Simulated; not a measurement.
# Zr, revPBE: a self-consistent calculation at fixed positions

Program: an electronic-structure code (development build), plane waves with its own PAW datasets. The cell matches entry 1534901 of the Crystallography Open Database, at 1.031 times its volume per atom.

## Input

Lengths are in Å, energies in eV and positions fractional. Keys for the starting density, mixing and convergence are left out.

```yaml
crystal:
  lattice:
    - [0.0, 2.278332, 2.278332]
    - [2.278332, 0.0, 2.278332]
    - [2.278332, 2.278332, 0.0]
  atoms:
    - { symbol: Zr, position: [0.0, 0.0, 0.0] }
kpoints:
  mp_grid: { grid: [7, 7, 7], shift: [0.0, 0.0, 0.0] }
magnetization:
  spin_polarized: false
scf:
  occupations: { method: fermi_dirac }
  lower_state_search: "off"
hamiltonian:
  pseudopotentials: { kind: paw }
  xc: revpbe
basis:
  ecutwfc: 420
```

## Result

- Free energy: -4188.6746 eV per cell, -4188.6746 eV per atom (its zero depends on the PAW datasets)
- Energy extrapolated to zero smearing: -4188.6438 eV per cell
- Valence electrons: 12
- k-points at the start of the run: 20
- Spin: not polarised

Electrons near each atom are the smooth valence density's integral over a sphere (radii in Å: Zr 1.40). The spheres may overlap, only waves up to 11 Å⁻¹ are summed, and the values aren't ionic charges.

| Atom | Electrons |
|---|---|
| Zr 1 | 10.02 |

Long-wave Fourier components of the smooth valence density, as its integral over the cell times exp(-iG·r), in electrons:

| h k l | d, Å | Re | Im |
|---|---|---|---|
| 0 0 1 | 2.631 | 4.95 | 0.00 |
| 0 1 0 | 2.631 | 4.95 | 0.00 |
| 1 0 0 | 2.631 | 4.95 | 0.00 |
| 1 1 1 | 2.631 | 4.95 | 0.00 |
| 0 1 1 | 2.278 | 4.01 | 0.00 |
| 1 0 1 | 2.278 | 4.01 | 0.00 |
| 1 1 0 | 2.278 | 4.01 | 0.00 |
| 0 1 -1 | 1.611 | 1.90 | 0.00 |
| 1 0 -1 | 1.611 | 1.90 | 0.00 |
| 1 1 2 | 1.611 | 1.90 | 0.00 |
| 1 2 1 | 1.611 | 1.90 | 0.00 |
| 1 -1 0 | 1.611 | 1.90 | 0.00 |
| 2 1 1 | 1.611 | 1.90 | 0.00 |
| 0 1 2 | 1.374 | 0.94 | 0.00 |

This state isn't known to be the ground state.
